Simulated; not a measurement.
# HSb3, a composed functional: a self-consistent calculation at fixed positions

Program: an electronic-structure code (development build), plane waves with its own PAW datasets. The cell is a known structure type with other elements put in, at an estimated volume. It was generated, and needn't be a real material.

## Input

Lengths are in Å, energies in eV and positions fractional. Keys for the starting density, mixing and convergence are left out.

```yaml
crystal:
  lattice:
    - [3.063059, 0.0, 0.0]
    - [0.0, 4.916373, 0.0]
    - [0.0, 0.0, 5.309438]
  atoms:
    - { symbol: H, position: [0.0, 0.0, 0.97512] }
    - { symbol: Sb, position: [0.5, 0.0, 0.5] }
    - { symbol: Sb, position: [0.0, 0.5, 0.64808] }
    - { symbol: Sb, position: [0.5, 0.5, 0.16016] }
kpoints:
  mp_grid: { grid: [6, 4, 4], shift: [0.5, 0.0, 0.5] }
magnetization:
  spin_polarized: false
scf:
  occupations: { method: fermi_dirac }
  lower_state_search: "off"
hamiltonian:
  pseudopotentials: { kind: paw }
  xc: { exchange: r2scan, correlation: pbesol }
basis:
  ecutwfc: 500
```

## Result

- Free energy: -19537.3967 eV per cell, -4884.3492 eV per atom (its zero depends on the PAW datasets)
- Energy extrapolated to zero smearing: -19537.3677 eV per cell
- Valence electrons: 46
- k-points at the start of the run: 18
- Spin: not polarised

Electrons near each atom are the smooth valence density's integral over a sphere (radii in Å: H 0.66, Sb 1.40). The spheres may overlap, only waves up to 11 Å⁻¹ are summed, and the values aren't ionic charges.

| Atom | Electrons |
|---|---|
| H 1 | 0.52 |
| Sb 2 | 13.10 |
| Sb 3 | 13.17 |
| Sb 4 | 13.09 |

Long-wave Fourier components of the smooth valence density, as its integral over the cell times exp(-iG·r), in electrons:

| h k l | d, Å | Re | Im |
|---|---|---|---|
| 0 0 1 | 5.309 | -12.1 | -0.40 |
| 0 1 0 | 4.916 | -10.9 | 0.00 |
| 0 1 1 | 3.607 | -8.66 | 0.58 |
| 0 1 -1 | 3.607 | -8.66 | -0.58 |
| 1 0 0 | 3.063 | -8.29 | 0.00 |
| 0 0 2 | 2.655 | 2.88 | -14.6 |
| 1 0 1 | 2.653 | -0.45 | 13.2 |
| 1 0 -1 | 2.653 | -0.45 | -13.2 |
| 1 1 0 | 2.600 | -7.15 | 0.00 |
| 1 -1 0 | 2.600 | -7.15 | 0.00 |
| 0 2 0 | 2.458 | 22.6 | 0.00 |
| 0 1 2 | 2.336 | 12.5 | 13.1 |
| 0 1 -2 | 2.336 | 12.5 | -13.1 |
| 1 1 1 | 2.335 | 15.4 | -11.4 |

This state isn't known to be the ground state.
